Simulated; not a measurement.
# Mn2O2, PBE +U: a self-consistent calculation at fixed positions

Program: an electronic-structure code (development build), plane waves with its own PAW datasets. The cell is a known structure type with other elements put in, at an estimated volume. It was generated, and needn't be a real material.

## Input

Lengths are in Å, energies in eV and positions fractional. Keys for the starting density, mixing and convergence are left out.

```yaml
crystal:
  lattice:
    - [4.45566932, 2.22783466, 2.22783466]
    - [2.22783466, 4.45566932, 2.22783466]
    - [2.22783466, 2.22783466, 4.45566932]
  atoms:
    - { symbol: Mn, position: [0.0, 0.0, 0.0], spin: 5.0 }
    - { symbol: Mn, position: [0.5, 0.5, 0.5], spin: -5.0 }
    - { symbol: O, position: [0.25, 0.25, 0.25] }
    - { symbol: O, position: [0.75, 0.75, 0.75] }
kpoints:
  mp_grid: { grid: [7, 7, 7], shift: [0.5, 0.5, 0.5] }
magnetization:
  spin_polarized: true
scf:
  occupations: { method: gaussian, width: 0.0153 }
hamiltonian:
  pseudopotentials: { kind: paw }
  xc: pbe
  hubbard:
    projectors: all-electron-ortho-atomic
    sites: [{ species: Mn, l: d, u_eff: 2.65 }]
basis:
  ecutwfc: 420
```

## Result

- Free energy: -8931.6188 eV per cell, -2232.9047 eV per atom (its zero depends on the PAW datasets)
- Energy extrapolated to zero smearing: -8931.6188 eV per cell
- Valence electrons: 42
- k-points at the start of the run: 44
- Spin: collinear
- Total spin moment of the cell: about 0.0 μB

Electrons near each atom are the smooth valence density's integral over a sphere (radii in Å: Mn 1.40, O 0.95). The spheres may overlap, only waves up to 11 Å⁻¹ are summed, and the values aren't ionic charges. The spin moments are the program's own, from other spheres that don't overlap.

| Atom | Electrons | Spin moment, μB |
|---|---|---|
| Mn 1 | 14.15 | 4.20 |
| Mn 2 | 14.15 | -4.20 |
| O 3 | 5.68 | 0.00 |
| O 4 | 5.68 | 0.00 |

Long-wave Fourier components of the smooth valence density, as its integral over the cell times exp(-iG·r), in electrons:

| h k l | d, Å | Re | Im |
|---|---|---|---|
| 0 1 1 | 2.572 | 10.7 | 0.00 |
| 1 0 1 | 2.572 | 10.7 | 0.00 |
| 1 1 0 | 2.572 | 10.7 | 0.00 |
| 2 2 2 | 2.572 | 10.7 | 0.00 |
| 1 2 1 | 2.228 | 23.7 | 0.00 |
| 1 1 2 | 2.228 | 23.7 | 0.00 |
| 2 1 1 | 2.228 | 23.7 | 0.00 |
| 0 1 -1 | 1.575 | 15.4 | 0.00 |
| 1 -1 0 | 1.575 | 15.4 | 0.00 |
| 1 0 -1 | 1.575 | 15.4 | 0.00 |
| 2 3 3 | 1.575 | 15.4 | 0.00 |
| 3 3 2 | 1.575 | 15.4 | 0.00 |
| 3 2 3 | 1.575 | 15.4 | 0.00 |
| 0 2 0 | 1.343 | 6.13 | 0.00 |

This state isn't known to be the ground state.
